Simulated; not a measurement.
# SeYb, HSE06: a self-consistent calculation at fixed positions

Program: an electronic-structure code (development build), plane waves with its own PAW datasets. The cell is a known structure type with other elements put in, at an estimated volume. It was generated, and needn't be a real material.

## Input

Lengths are in Å, energies in eV and positions fractional. Keys for the starting density, mixing and convergence are left out.

```yaml
crystal:
  lattice:
    - [0.0, 2.764897, 2.764897]
    - [2.764897, 0.0, 2.764897]
    - [2.764897, 2.764897, 0.0]
  atoms:
    - { symbol: Se, position: [0.5, 0.5, 0.5], spin: 0.0 }
    - { symbol: Yb, position: [0.0, 0.0, 0.0], spin: 1.0 }
kpoints:
  mp_grid: { grid: [3, 3, 3], shift: [0, 0, 0] }
magnetization:
  spin_polarized: true
scf:
  occupations: { method: fermi_dirac, width: 0.0454 }
hamiltonian:
  pseudopotentials: { kind: paw }
  xc: hse06
basis:
  ecutwfc: 420
```

## Result

The hybrid ran on the mesh above. Its free energy and density were then corrected to a 6×6×6 mesh, by adding the change that a PBE run showed between the two meshes.

- Free energy: -19268.1397 eV per cell, -9634.0698 eV per atom (its zero depends on the PAW datasets)
- Valence electrons: 40
- k-points at the start of the run: 4
- Spin: collinear, with every site's spin moment under 0.01 μB

Electrons near each atom are the smooth valence density's integral over a sphere (radii in Å: Se 1.40, Yb 1.40). The spheres may overlap, only waves up to 11 Å⁻¹ are summed, and the values aren't ionic charges.

| Atom | Electrons |
|---|---|
| Se 1 | 15.40 |
| Yb 2 | 22.31 |

Long-wave Fourier components of the smooth valence density, as its integral over the cell times exp(-iG·r), in electrons:

| h k l | d, Å | Re | Im |
|---|---|---|---|
| 0 0 1 | 3.193 | 5.76 | 0.00 |
| 0 1 0 | 3.193 | 5.76 | 0.00 |
| 1 0 0 | 3.193 | 5.76 | 0.00 |
| 1 1 1 | 3.193 | 5.76 | 0.00 |
| 0 1 1 | 2.765 | 26.2 | 0.00 |
| 1 0 1 | 2.765 | 26.2 | 0.00 |
| 1 1 0 | 2.765 | 26.2 | 0.00 |
| 1 2 1 | 1.955 | 19.3 | 0.00 |
| 2 1 1 | 1.955 | 19.3 | 0.00 |
| 0 1 -1 | 1.955 | 19.3 | 0.00 |
| 1 0 -1 | 1.955 | 19.3 | 0.00 |
| 1 1 2 | 1.955 | 19.3 | 0.00 |
| 1 -1 0 | 1.955 | 19.3 | 0.00 |
| 0 1 2 | 1.667 | 3.26 | 0.00 |

This state isn't known to be the ground state.
